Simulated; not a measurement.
# CdNa, PBE: a self-consistent calculation at fixed positions

Program: an electronic-structure code (development build), plane waves with its own PAW datasets. The cell is a known structure type with other elements put in, then strained and with its atoms displaced. It was generated, and needn't be a real material.

## Input

Lengths are in Å, energies in eV and positions fractional. Keys for the starting density, mixing and convergence are left out.

```yaml
crystal:
  lattice:
    - [3.606737, -0.04161, 0.00424]
    - [-0.04161, 3.79306, -0.008171]
    - [0.00424, -0.008171, 3.603878]
  atoms:
    - { symbol: Cd, position: [0.442546, 0.46512, 0.481741] }
    - { symbol: Na, position: [0.001306, 0.043879, 0.02524] }
kpoints:
  mp_grid: { grid: [5, 5, 5], shift: [0.0, 0.0, 0.5] }
magnetization:
  spin_polarized: false
scf:
  occupations: { method: fermi_dirac }
  lower_state_search: "off"
hamiltonian:
  pseudopotentials: { kind: paw }
  xc: pbe
basis:
  ecutwfc: 420
```

## Result

- Free energy: -9740.8319 eV per cell, -4870.4159 eV per atom (its zero depends on the PAW datasets)
- Energy extrapolated to zero smearing: -9740.8158 eV per cell
- Valence electrons: 29
- k-points at the start of the run: 63
- Spin: not polarised

Electrons near each atom are the smooth valence density's integral over a sphere (radii in Å: Cd 1.40, Na 1.40). The spheres may overlap, only waves up to 11 Å⁻¹ are summed, and the values aren't ionic charges.

| Atom | Electrons |
|---|---|
| Cd 1 | 18.69 |
| Na 2 | 8.36 |

Long-wave Fourier components of the smooth valence density, as its integral over the cell times exp(-iG·r), in electrons:

| h k l | d, Å | Re | Im |
|---|---|---|---|
| 0 1 0 | 3.792 | -8.05 | -5.33 |
| 1 0 0 | 3.606 | -6.92 | -5.37 |
| 0 0 1 | 3.604 | -7.87 | -2.85 |
| 1 -1 0 | 2.643 | 18.1 | 3.38 |
| 0 1 -1 | 2.618 | 18.3 | 0.54 |
| 0 1 1 | 2.607 | 17.1 | 1.35 |
| 1 1 0 | 2.584 | 16.0 | 4.86 |
| 1 0 1 | 2.552 | 16.6 | 4.42 |
| 1 0 -1 | 2.546 | 17.6 | 3.81 |
| 1 -1 1 | 2.136 | -4.09 | -1.92 |
| 1 -1 -1 | 2.127 | -4.84 | 2.04 |
| 1 1 -1 | 2.102 | -3.26 | -5.09 |
| 1 1 1 | 2.099 | -2.51 | -8.63 |
| 0 2 0 | 1.896 | 12.2 | 1.00 |

This state isn't known to be the ground state.
